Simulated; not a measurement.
# Ga3Ni5, a composed functional: a self-consistent calculation at fixed positions

Program: an electronic-structure code (development build), plane waves with its own PAW datasets. The cell matches entry 1523251 of the Crystallography Open Database, at 1.026 times its volume per atom.

## Input

Lengths are in Å, energies in eV and positions fractional. Keys for the starting density, mixing and convergence are left out.

```yaml
crystal:
  lattice:
    - [3.7979207, 3.38937943, 0.0]
    - [3.7979207, -3.38937943, 0.0]
    - [0.0, 0.0, -3.80296442]
  atoms:
    - { symbol: Ga, position: [0.264, 0.264, 0.5] }
    - { symbol: Ga, position: [0.736, 0.736, 0.5] }
    - { symbol: Ga, position: [0.0, 0.0, 0.0] }
    - { symbol: Ni, position: [0.242, 0.758, 0.5] }
    - { symbol: Ni, position: [0.758, 0.242, 0.5] }
    - { symbol: Ni, position: [0.5, 0.5, 0.0] }
    - { symbol: Ni, position: [0.5, 0.0, 0.0] }
    - { symbol: Ni, position: [0.0, 0.5, 0.0] }
kpoints:
  mp_grid: { grid: [4, 4, 5], shift: [0.5, 0.5, 0.0] }
magnetization:
  spin_polarized: false
scf:
  occupations: { method: fermi_dirac }
  lower_state_search: "off"
hamiltonian:
  pseudopotentials: { kind: paw }
  xc: { exchange: r2scan, correlation: pbe }
basis:
  ecutwfc: 500
```

## Result

- Free energy: -40594.9956 eV per cell, -5074.3745 eV per atom (its zero depends on the PAW datasets)
- Energy extrapolated to zero smearing: -40594.9293 eV per cell
- Valence electrons: 129
- k-points at the start of the run: 18
- Spin: not polarised

Electrons near each atom are the smooth valence density's integral over a sphere (radii in Å: Ga 1.40, Ni 1.38). The spheres may overlap, only waves up to 11 Å⁻¹ are summed, and the values aren't ionic charges.

| Atom | Electrons |
|---|---|
| Ga 1 | 12.33 |
| Ga 2 | 12.33 |
| Ga 3 | 12.34 |
| Ni 4 | 17.82 |
| Ni 5 | 17.82 |
| Ni 6 | 17.78 |
| Ni 7 | 17.82 |
| Ni 8 | 17.82 |

Long-wave Fourier components of the smooth valence density, as its integral over the cell times exp(-iG·r), in electrons:

| h k l | d, Å | Re | Im |
|---|---|---|---|
| 0 1 0 | 5.058 | -5.36 | 0.00 |
| 1 0 0 | 5.058 | -5.36 | 0.00 |
| 0 0 1 | 3.803 | 4.88 | 0.00 |
| 1 1 0 | 3.798 | 5.20 | 0.00 |
| 1 -1 0 | 3.389 | -14.1 | 0.00 |
| 0 1 1 | 3.040 | -4.36 | 0.00 |
| 0 1 -1 | 3.040 | -4.36 | 0.00 |
| 1 0 1 | 3.040 | -4.36 | 0.00 |
| 1 0 -1 | 3.040 | -4.36 | 0.00 |
| 1 1 1 | 2.687 | -13.3 | 0.00 |
| 1 1 -1 | 2.687 | -13.3 | 0.00 |
| 1 -1 1 | 2.530 | 4.09 | 0.00 |
| 1 -1 -1 | 2.530 | 4.09 | 0.00 |
| 0 2 0 | 2.529 | 4.59 | 0.00 |

This state isn't known to be the ground state.
